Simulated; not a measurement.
# PbVO3H, a composed functional: a self-consistent calculation at fixed positions

Program: an electronic-structure code (development build), plane waves with its own PAW datasets. The cell is a crystal's, with a point defect. It was generated, and needn't be a real material.

## Input

Lengths are in Å, energies in eV and positions fractional. Keys for the starting density, mixing and convergence are left out.

```yaml
crystal:
  lattice:
    - [3.888551, 0.018046, -0.013518]
    - [0.018046, 3.941837, 0.056231]
    - [-0.016681, 0.06939, 4.733574]
  atoms:
    - { symbol: Pb, position: [0.001136, 0.999516, 0.997361], spin: 0.0 }
    - { symbol: V, position: [0.501689, 0.508693, 0.571484], spin: 2.0 }
    - { symbol: O, position: [0.488673, 0.501674, 0.20471], spin: 0.0 }
    - { symbol: O, position: [0.494464, 0.992607, 0.685018], spin: 0.0 }
    - { symbol: O, position: [0.004479, 0.490947, 0.686169], spin: 0.0 }
    - { symbol: H, position: [0.868787, 0.964132, 0.563429], spin: 0.0 }
kpoints:
  mp_grid: { grid: [3, 3, 2], shift: [0, 0, 0] }
magnetization:
  spin_polarized: true
scf:
  occupations: { method: fermi_dirac }
hamiltonian:
  pseudopotentials: { kind: paw }
  xc: { preset: r2scan0, exx: 0.131 }
basis:
  ecutwfc: 500
```

## Result

The hybrid ran on the mesh above. Its free energy and density were then corrected to a 5×5×4 mesh, by adding the change that an r2SCAN run showed between the two meshes.

- Free energy: -16556.1107 eV per cell, -2759.3518 eV per atom (its zero depends on the PAW datasets)
- Valence electrons: 46
- k-points at the start of the run: 10
- Spin: collinear
- Total spin moment of the cell: about 1.7 μB

Electrons near each atom are the smooth valence density's integral over a sphere (radii in Å: Pb 1.40, V 1.40, O 0.95, H 0.66). The spheres may overlap, only waves up to 11 Å⁻¹ are summed, and the values aren't ionic charges. The spin moments are the program's own, from other spheres that don't overlap.

| Atom | Electrons | Spin moment, μB |
|---|---|---|
| Pb 1 | 11.87 | 0.01 |
| V 2 | 12.95 | 1.08 |
| O 3 | 5.67 | -0.10 |
| O 4 | 5.70 | 0.07 |
| O 5 | 5.71 | 0.02 |
| H 6 | 0.51 | 0.18 |

Long-wave Fourier components of the smooth valence density, as its integral over the cell times exp(-iG·r), in electrons:

| h k l | d, Å | Re | Im |
|---|---|---|---|
| 0 0 1 | 4.732 | -2.47 | 9.62 |
| 0 1 0 | 3.941 | -4.68 | 0.72 |
| 1 0 0 | 3.888 | -4.82 | -0.15 |
| 0 1 1 | 3.072 | 13.2 | 0.63 |
| 1 0 -1 | 3.015 | 13.6 | -1.55 |
| 1 0 1 | 2.994 | 13.0 | 0.60 |
| 0 1 -1 | 2.986 | 13.2 | -1.52 |
| 1 1 0 | 2.781 | 10.6 | -0.29 |
| 1 -1 0 | 2.755 | 10.7 | 1.32 |
| 1 1 1 | 2.414 | 4.03 | -7.19 |
| 1 -1 -1 | 2.408 | 3.50 | 6.78 |
| 1 1 -1 | 2.382 | 2.67 | 7.64 |
| 0 0 2 | 2.366 | 1.86 | -12.9 |
| 1 -1 1 | 2.355 | 2.81 | -7.81 |

This state isn't known to be the ground state. A hybrid can settle in a wrong state on a partly filled d or f shell, so these values are doubtful.
